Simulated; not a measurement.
# Al2, r2SCAN: a self-consistent calculation at fixed positions

Program: an electronic-structure code (development build), plane waves with its own PAW datasets. The cell is a known structure type with other elements put in, then strained and with its atoms displaced. It was generated, and needn't be a real material.

## Input

Lengths are in Å, energies in eV and positions fractional. Keys for the starting density, mixing and convergence are left out.

```yaml
crystal:
  lattice:
    - [2.693298, 0.037384, 0.000789]
    - [-1.314273, 2.329822, 0.006117]
    - [0.001236, 0.01178, 4.260523]
  atoms:
    - { symbol: Al, position: [0.294367, 0.657768, 0.249092] }
    - { symbol: Al, position: [0.656545, 0.348188, 0.785893] }
kpoints:
  mp_grid: { grid: [7, 8, 4], shift: [0.5, 0.5, 0.5] }
magnetization:
  spin_polarized: false
scf:
  occupations: { method: fermi_dirac, width: 0.0154 }
  lower_state_search: "off"
hamiltonian:
  pseudopotentials: { kind: paw }
  xc: r2scan
basis:
  ecutwfc: 500
```

## Result

- Free energy: -1080.2845 eV per cell, -540.1423 eV per atom (its zero depends on the PAW datasets)
- Energy extrapolated to zero smearing: -1080.2842 eV per cell
- Valence electrons: 6
- k-points at the start of the run: 112
- Spin: not polarised

Electrons near each atom are the smooth valence density's integral over a sphere (radii in Å: Al 1.40). The spheres may overlap, only waves up to 11 Å⁻¹ are summed, and the values aren't ionic charges.

| Atom | Electrons |
|---|---|
| Al 1 | 2.58 |
| Al 2 | 2.58 |

Long-wave Fourier components of the smooth valence density, as its integral over the cell times exp(-iG·r), in electrons:

| h k l | d, Å | Re | Im |
|---|---|---|---|
| 0 0 1 | 4.261 | 0.34 | -0.04 |
| 1 0 0 | 2.364 | -0.04 | -0.01 |
| 0 1 0 | 2.348 | -0.04 | 0.00 |
| 0 0 2 | 2.130 | 0.23 | -0.05 |
| 1 0 1 | 2.070 | 0.25 | 0.01 |
| 1 0 -1 | 2.064 | -0.26 | -0.07 |
| 0 1 1 | 2.061 | -0.24 | 0.03 |
| 0 1 -1 | 2.051 | 0.24 | 0.02 |
| 1 -1 -1 | 2.032 | 0.26 | 0.08 |
| 1 -1 1 | 2.028 | -0.28 | -0.02 |
| 1 0 2 | 1.585 | -0.04 | 0.00 |
| 0 1 2 | 1.582 | -0.20 | 0.05 |
| 1 0 -2 | 1.580 | -0.16 | -0.06 |
| 0 1 -2 | 1.573 | -0.08 | -0.02 |

This state isn't known to be the ground state.
